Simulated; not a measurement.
# Sr4Si4N8, PBE: a self-consistent calculation at fixed positions

Program: an electronic-structure code (development build), plane waves with its own PAW datasets. The cell is a slab in vacuum. It was generated, and needn't be a real material.

## Input

Lengths are in Å, energies in eV and positions fractional. Keys for the starting density, mixing and convergence are left out.

```yaml
crystal:
  lattice:
    - [6.183089, 0.0, 0.0]
    - [-2.413515, -5.173517, 0.0]
    - [0.0, 0.0, 18.734015]
  atoms:
    - { symbol: Sr, position: [0.324761, 0.18509, 0.229238] }
    - { symbol: Sr, position: [0.667817, 0.330187, 0.02889] }
    - { symbol: Sr, position: [0.656475, 0.822739, 0.167721] }
    - { symbol: Sr, position: [0.308516, 0.673852, 0.365477] }
    - { symbol: Si, position: [0.104704, 0.074493, 0.056125] }
    - { symbol: Si, position: [0.891591, 0.443353, 0.256884] }
    - { symbol: Si, position: [0.88364, 0.937645, 0.339165] }
    - { symbol: Si, position: [0.098458, 0.556471, 0.144134] }
    - { symbol: "N", position: [0.198832, 0.574952, 0.234289] }
    - { symbol: "N", position: [0.782775, 0.90966, 0.03326] }
    - { symbol: "N", position: [0.771858, 0.405919, 0.158268] }
    - { symbol: "N", position: [0.193181, 0.075148, 0.358726] }
    - { symbol: "N", position: [0.21479, 0.390282, 0.08327] }
    - { symbol: "N", position: [0.764211, 0.122068, 0.286713] }
    - { symbol: "N", position: [0.764174, 0.612383, 0.308721] }
    - { symbol: "N", position: [0.228104, 0.89382, 0.108642] }
kpoints:
  mp_grid: { grid: [3, 4, 1], shift: [0.0, 0.0, 0.0] }
magnetization:
  spin_polarized: false
scf:
  occupations: { method: fermi_dirac }
  lower_state_search: "off"
hamiltonian:
  pseudopotentials: { kind: paw }
  xc: pbe
basis:
  ecutwfc: 420
```

## Result

- Free energy: -19802.1099 eV per cell, -1237.6319 eV per atom (its zero depends on the PAW datasets)
- Energy extrapolated to zero smearing: -19802.0961 eV per cell
- Valence electrons: 96
- k-points at the start of the run: 7
- Spin: not polarised

Electrons near each atom are the smooth valence density's integral over a sphere (radii in Å: Sr 1.40, Si 1.40, N 1.02). The spheres may overlap, only waves up to 11 Å⁻¹ are summed, and the values aren't ionic charges.

| Atom | Electrons |
|---|---|
| Sr 1 | 8.06 |
| Sr 2 | 7.98 |
| Sr 3 | 8.04 |
| Sr 4 | 7.98 |
| Si 5 | 4.55 |
| Si 6 | 5.13 |
| Si 7 | 4.57 |
| Si 8 | 4.93 |
| N 9 | 5.08 |
| N 10 | 4.65 |
| N 11 | 4.91 |
| N 12 | 4.75 |
| N 13 | 4.99 |
| N 14 | 4.98 |
| N 15 | 4.97 |
| N 16 | 4.90 |

Long-wave Fourier components of the smooth valence density, as its integral over the cell times exp(-iG·r), in electrons:

| h k l | d, Å | Re | Im |
|---|---|---|---|
| 0 0 1 | 18.734 | 23.2 | -67.8 |
| 0 0 2 | 9.367 | -16.9 | -12.7 |
| 0 0 3 | 6.245 | 11.7 | -6.84 |
| 1 0 0 | 5.603 | 1.41 | -0.10 |
| 1 0 1 | 5.368 | -3.93 | 7.56 |
| 1 0 -1 | 5.368 | 2.46 | 10.3 |
| 0 1 0 | 5.173 | -0.60 | -0.64 |
| 1 -1 0 | 4.997 | -0.08 | 0.06 |
| 0 1 1 | 4.987 | 0.78 | -4.94 |
| 0 1 -1 | 4.987 | -2.29 | -8.26 |
| 1 -1 1 | 4.828 | 1.13 | -1.27 |
| 1 -1 -1 | 4.828 | -0.76 | -3.39 |
| 1 0 2 | 4.809 | 3.98 | 4.62 |
| 1 0 -2 | 4.809 | -4.85 | 2.52 |

This state isn't known to be the ground state.
